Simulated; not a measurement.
# LaO3V, HSE06: a self-consistent calculation at fixed positions

Program: an electronic-structure code (development build), plane waves with its own PAW datasets. The cell is a known structure type with other elements put in, at an estimated volume. It was generated, and needn't be a real material.

## Input

Lengths are in Å, energies in eV and positions fractional. Keys for the starting density, mixing and convergence are left out.

```yaml
crystal:
  lattice:
    - [3.83748322, 0.0, 0.0]
    - [0.0, 3.83748322, 0.0]
    - [0.0, 0.0, 3.83748322]
  atoms:
    - { symbol: La, position: [0.5, 0.5, 0.5] }
    - { symbol: O, position: [0.5, 0.0, 0.0] }
    - { symbol: O, position: [0.0, 0.5, 0.0] }
    - { symbol: O, position: [0.0, 0.0, 0.5] }
    - { symbol: V, position: [0.0, 0.0, 0.0], spin: 2.0 }
kpoints:
  mp_grid: { grid: [5, 5, 5], shift: [0, 0, 0] }
magnetization:
  spin_polarized: true
scf:
  occupations: { method: fermi_dirac }
hamiltonian:
  pseudopotentials: { kind: paw }
  xc: hse06
basis:
  ecutwfc: 420
```

## Result

- Free energy: -10875.0855 eV per cell, -2175.0171 eV per atom (its zero depends on the PAW datasets)
- Energy extrapolated to zero smearing: -10875.0840 eV per cell
- Valence electrons: 42
- k-points at the start of the run: 10
- Spin: collinear
- Total spin moment of the cell: about 2.0 μB

Electrons near each atom are the smooth valence density's integral over a sphere (radii in Å: La 1.40, O 0.95, V 1.40). The spheres may overlap, only waves up to 11 Å⁻¹ are summed, and the values aren't ionic charges. The spin moments are the program's own, from other spheres that don't overlap.

| Atom | Electrons | Spin moment, μB |
|---|---|---|
| La 1 | 8.08 | 0.02 |
| O 2 | 5.83 | 0.02 |
| O 3 | 5.83 | 0.02 |
| O 4 | 5.83 | 0.02 |
| V 5 | 13.69 | 1.43 |

Long-wave Fourier components of the smooth valence density, as the integral over the cell of the density times exp(-iG·r), in electrons:

| h k l | d, Å | Re | Im |
|---|---|---|---|
| 0 0 1 | 3.837 | 9.12 | 0.00 |
| 0 1 0 | 3.837 | 9.12 | 0.00 |
| 1 0 0 | 3.837 | 9.12 | 0.00 |
| 0 1 1 | 2.713 | 6.80 | 0.00 |
| 0 1 -1 | 2.713 | 6.69 | 0.00 |
| 1 0 1 | 2.713 | 6.69 | 0.00 |
| 1 0 -1 | 2.713 | 6.80 | 0.00 |
| 1 1 0 | 2.713 | 6.69 | 0.00 |
| 1 -1 0 | 2.713 | 6.80 | 0.00 |
| 1 1 1 | 2.216 | -6.13 | 0.00 |
| 1 1 -1 | 2.216 | -6.13 | 0.00 |
| 1 -1 1 | 2.216 | -6.13 | 0.00 |
| 1 -1 -1 | 2.216 | -6.03 | 0.00 |
| 0 0 2 | 1.919 | 15.2 | 0.00 |

This state isn't known to be the ground state. A hybrid can settle in a wrong state on a partly filled d or f shell, so these values are doubtful.
